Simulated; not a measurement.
# In5IrYbGdPb3, a composed functional: a self-consistent calculation at fixed positions

Program: an electronic-structure code (development build), plane waves with its own PAW datasets. The cell is a stack of two films. It was generated, and needn't be a real material.

## Input

Lengths are in Å, energies in eV and positions fractional. Keys for the starting density, mixing and convergence are left out.

```yaml
crystal:
  lattice:
    - [4.71996, -0.10557, 0.040551]
    - [0.10557, -4.787607, 0.036967]
    - [0.109323, -0.09966, 12.333326]
  atoms:
    - { symbol: In, position: [0.044204, 0.081491, 0.330998], spin: 0.6 }
    - { symbol: Ir, position: [0.499159, 0.582154, 0.058936], spin: -4.71 }
    - { symbol: In, position: [0.526393, 0.07872, 0.508306], spin: 0.6 }
    - { symbol: In, position: [0.000346, 0.575998, 0.49465], spin: 0.6 }
    - { symbol: In, position: [0.509942, 0.067294, 0.171346], spin: 0.6 }
    - { symbol: In, position: [0.016661, 0.590815, 0.160891], spin: 0.6 }
    - { symbol: Yb, position: [0.563147, 0.592508, 0.342899], spin: -6.96 }
    - { symbol: Gd, position: [0.281724, 0.551284, 0.670823], spin: -4.23 }
    - { symbol: Pb, position: [0.275484, 0.036491, 0.874322], spin: 0.6 }
    - { symbol: Pb, position: [0.792835, 0.066805, 0.672426], spin: 0.6 }
    - { symbol: Pb, position: [0.821811, 0.519552, 0.886167], spin: 0.6 }
kpoints:
  mp_grid: { grid: [4, 4, 2], shift: [0.5, 0.5, 0.5] }
magnetization:
  spin_polarized: true
scf:
  occupations: { method: fermi_dirac }
  lower_state_search: "off"
hamiltonian:
  pseudopotentials: { kind: paw }
  xc: { exchange: { pbe: 0.89, rpw86: 0.11 }, correlation: lyp }
basis:
  ecutwfc: 420
```

## Result

- Free energy: -98749.6080 eV per cell, -8977.2371 eV per atom (its zero depends on the PAW datasets)
- Valence electrons: 166
- Spin: collinear
- Total spin moment of the cell: about -7.0 μB

Electrons near each atom are the smooth valence density's integral over a sphere (radii in Å: In 1.40, Ir 1.40, Yb 1.40, Gd 1.40, Pb 1.40). The spheres may overlap, only waves up to 11 Å⁻¹ are summed, and the values aren't ionic charges. The spin moments are the program's own, from other spheres that don't overlap.

| Atom | Electrons | Spin moment, μB |
|---|---|---|
| In 1 | 11.56 | 0.00 |
| Ir 2 | 15.97 | -0.01 |
| In 3 | 11.78 | 0.00 |
| In 4 | 11.76 | 0.00 |
| In 5 | 11.55 | 0.00 |
| In 6 | 11.59 | 0.00 |
| Yb 7 | 22.18 | 0.00 |
| Gd 8 | 15.89 | -6.80 |
| Pb 9 | 12.02 | -0.01 |
| Pb 10 | 12.32 | 0.01 |
| Pb 11 | 12.12 | 0.00 |

Long-wave Fourier components of the smooth valence density, as its integral over the cell times exp(-iG·r), in electrons:

| h k l | d, Å | Re | Im |
|---|---|---|---|
| 0 0 1 | 12.331 | -11.0 | -12.4 |
| 0 0 2 | 6.165 | -5.42 | 0.20 |
| 0 1 0 | 4.784 | -23.0 | 13.0 |
| 1 0 0 | 4.716 | -19.3 | 1.78 |
| 0 1 1 | 4.483 | 4.48 | 10.5 |
| 0 1 -1 | 4.437 | -14.1 | -4.92 |
| 1 0 1 | 4.430 | 3.23 | 9.82 |
| 1 0 -1 | 4.380 | -12.0 | -16.2 |
| 0 0 3 | 4.110 | 6.71 | -1.23 |
| 0 1 2 | 3.808 | -6.76 | 3.75 |
| 1 0 2 | 3.777 | -11.8 | 6.15 |
| 0 1 -2 | 3.752 | -6.99 | 1.69 |
| 1 0 -2 | 3.716 | 1.65 | -0.56 |
| 1 1 0 | 3.435 | 0.70 | -6.24 |

This state isn't known to be the ground state.
